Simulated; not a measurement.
# Fe2O8Br2Co2, PBE +U: a self-consistent calculation at fixed positions

Program: an electronic-structure code (development build), plane waves with its own PAW datasets. The cell is a known structure type with other elements put in, at an estimated volume. It was generated, and needn't be a real material.

## Input

Lengths are in Å, energies in eV and positions fractional. Keys for the starting density, mixing and convergence are left out.

```yaml
crystal:
  lattice:
    - [6.6631741, 0.0, 0.0]
    - [0.0, 6.6631741, 0.0]
    - [0.0, 0.0, 5.07216173]
  atoms:
    - { symbol: Fe, position: [0.75, 0.25, 0.0], spin: -4.0 }
    - { symbol: Fe, position: [0.25, 0.75, 0.0], spin: -4.0 }
    - { symbol: O, position: [0.25, 0.9608, 0.2067] }
    - { symbol: O, position: [0.5392, 0.25, 0.2067] }
    - { symbol: O, position: [0.25, 0.5392, 0.2067] }
    - { symbol: O, position: [0.9608, 0.25, 0.2067] }
    - { symbol: O, position: [0.75, 0.0392, 0.7933] }
    - { symbol: O, position: [0.0392, 0.75, 0.7933] }
    - { symbol: O, position: [0.75, 0.4608, 0.7933] }
    - { symbol: O, position: [0.4608, 0.75, 0.7933] }
    - { symbol: Br, position: [0.25, 0.25, 0.7091] }
    - { symbol: Br, position: [0.75, 0.75, 0.2909] }
    - { symbol: Co, position: [0.25, 0.25, 0.2704], spin: 3.0 }
    - { symbol: Co, position: [0.75, 0.75, 0.7296], spin: 3.0 }
kpoints:
  mp_grid: { grid: [3, 3, 4], shift: [0.0, 0.0, 0.5] }
magnetization:
  spin_polarized: true
scf:
  occupations: { method: fermi_dirac, width: 0.0179 }
hamiltonian:
  pseudopotentials: { kind: paw }
  xc: pbe
  hubbard:
    projectors: atomic
    sites:
      - { species: Co, l: d, u_eff: 3.92 }
      - { species: Fe, l: d, u_eff: 5.75 }
basis:
  ecutwfc: 420
```

## Result

- Free energy: -29292.6205 eV per cell, -2092.3300 eV per atom (its zero depends on the PAW datasets)
- Energy extrapolated to zero smearing: -29292.6186 eV per cell
- Valence electrons: 128
- k-points at the start of the run: 18 (the crystal's symmetry wasn't imposed)
- Spin: collinear
- Total spin moment of the cell: about 4.0 μB

Electrons near each atom are the smooth valence density's integral over a sphere (radii in Å: Fe 1.40, O 0.95, Br 1.40, Co 1.39). The spheres may overlap, only waves up to 11 Å⁻¹ are summed, and the values aren't ionic charges. The spin moments are the program's own, from other spheres that don't overlap.

| Atom | Electrons | Spin moment, μB |
|---|---|---|
| Fe 1 | 17.32 | -2.73 |
| Fe 2 | 17.32 | -2.73 |
| O 3 | 5.55 | 0.37 |
| O 4 | 5.55 | 0.37 |
| O 5 | 5.55 | 0.37 |
| O 6 | 5.55 | 0.37 |
| O 7 | 5.55 | 0.37 |
| O 8 | 5.55 | 0.37 |
| O 9 | 5.55 | 0.37 |
| O 10 | 5.55 | 0.37 |
| Br 11 | 6.06 | 0.31 |
| Br 12 | 6.06 | 0.31 |
| Co 13 | 16.92 | 2.73 |
| Co 14 | 16.92 | 2.73 |

Long-wave Fourier components of the smooth valence density, as its integral over the cell times exp(-iG·r), in electrons:

| h k l | d, Å | Re | Im |
|---|---|---|---|
| 0 0 1 | 5.072 | 32.5 | 0.00 |
| 1 1 0 | 4.712 | -1.44 | 0.00 |
| 1 -1 0 | 4.712 | 1.44 | 0.00 |
| 0 1 1 | 4.036 | -34.1 | 0.00 |
| 0 1 -1 | 4.036 | 34.1 | 0.00 |
| 1 0 1 | 4.036 | -34.1 | 0.00 |
| 1 0 -1 | 4.036 | 34.1 | 0.00 |
| 1 1 1 | 3.452 | 31.5 | 0.00 |
| 1 1 -1 | 3.452 | 31.5 | 0.00 |
| 1 -1 1 | 3.452 | -31.5 | 0.00 |
| 1 -1 -1 | 3.452 | -31.5 | 0.00 |
| 0 2 0 | 3.332 | -58.1 | 0.00 |
| 2 0 0 | 3.332 | -58.1 | 0.00 |
| 0 2 1 | 2.785 | -17.5 | 0.00 |

This state isn't known to be the ground state.
